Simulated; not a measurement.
# F12Cu2Pd2, PBEsol: a self-consistent calculation at fixed positions

Program: an electronic-structure code (development build), plane waves with its own PAW datasets. The cell is a known structure type with other elements put in, at an estimated volume. It was generated, and needn't be a real material.

## Input

Lengths are in Å, energies in eV and positions fractional. Keys for the starting density, mixing and convergence are left out.

```yaml
crystal:
  lattice:
    - [2.421856, 4.282531, 0.0]
    - [-4.929386, 0.0, 0.0]
    - [-2.355007, -1.375044, 9.184103]
  atoms:
    - { symbol: F, position: [0.3632, 0.2519, 0.1264] }
    - { symbol: F, position: [0.6368, 0.7481, 0.8736] }
    - { symbol: Cu, position: [0.0, 0.0, 0.0] }
    - { symbol: Cu, position: [0.5, 0.5, 0.5] }
    - { symbol: F, position: [0.7091, 0.9583, 0.1262] }
    - { symbol: F, position: [0.2909, 0.0417, 0.8738] }
    - { symbol: F, position: [0.4627, 0.8554, 0.3741] }
    - { symbol: F, position: [0.5373, 0.1446, 0.6259] }
    - { symbol: F, position: [0.999, 0.5848, 0.1287] }
    - { symbol: F, position: [0.001, 0.4152, 0.8713] }
    - { symbol: F, position: [0.0893, 0.196, 0.3709] }
    - { symbol: F, position: [0.9107, 0.804, 0.6291] }
    - { symbol: F, position: [0.7561, 0.4943, 0.3735] }
    - { symbol: F, position: [0.2439, 0.5057, 0.6265] }
    - { symbol: Pd, position: [0.7305, 0.2236, 0.25] }
    - { symbol: Pd, position: [0.2695, 0.7764, 0.75] }
kpoints:
  mp_grid: { grid: [4, 4, 2], shift: [0.0, 0.5, 0.0] }
magnetization:
  spin_polarized: false
scf:
  occupations: { method: fermi_dirac, width: 0.0719 }
  lower_state_search: "off"
hamiltonian:
  pseudopotentials: { kind: paw }
  xc: pbesol
basis:
  ecutwfc: 420
```

## Result

- Free energy: -36584.1561 eV per cell, -2286.5098 eV per atom (its zero depends on the PAW datasets)
- Energy extrapolated to zero smearing: -36584.0163 eV per cell
- Valence electrons: 158
- k-points at the start of the run: 16
- Spin: not polarised

Electrons near each atom are the smooth valence density's integral over a sphere (radii in Å: F 0.96, Cu 1.40, Pd 1.40). The spheres may overlap, only waves up to 11 Å⁻¹ are summed, and the values aren't ionic charges.

| Atom | Electrons |
|---|---|
| F 1 | 6.68 |
| F 2 | 6.68 |
| Cu 3 | 18.78 |
| Cu 4 | 18.81 |
| F 5 | 6.67 |
| F 6 | 6.67 |
| F 7 | 6.68 |
| F 8 | 6.68 |
| F 9 | 6.66 |
| F 10 | 6.66 |
| F 11 | 6.67 |
| F 12 | 6.67 |
| F 13 | 6.68 |
| F 14 | 6.68 |
| Pd 15 | 18.01 |
| Pd 16 | 18.01 |

Long-wave Fourier components of the smooth valence density, as its integral over the cell times exp(-iG·r), in electrons:

| h k l | d, Å | Re | Im |
|---|---|---|---|
| 0 0 2 | 4.592 | 2.22 | 0.00 |
| 0 1 0 | 4.244 | 5.03 | 0.00 |
| 1 0 0 | 4.235 | -3.25 | 0.00 |
| 1 -1 -1 | 4.196 | -1.90 | 0.00 |
| 0 1 1 | 4.089 | 2.65 | 0.00 |
| 1 0 -1 | 4.083 | 2.64 | 0.00 |
| 1 -1 0 | 4.078 | 2.79 | 0.00 |
| 0 1 -1 | 3.652 | 61.0 | 0.00 |
| 1 0 1 | 3.646 | 61.4 | 0.00 |
| 1 -1 -2 | 3.600 | 60.8 | 0.00 |
| 1 -1 1 | 3.387 | 1.90 | 0.00 |
| 0 1 2 | 3.375 | -4.30 | 0.00 |
| 1 0 -2 | 3.372 | 2.46 | 0.00 |
| 0 0 3 | 3.061 | 0.03 | 0.00 |

This state isn't known to be the ground state.
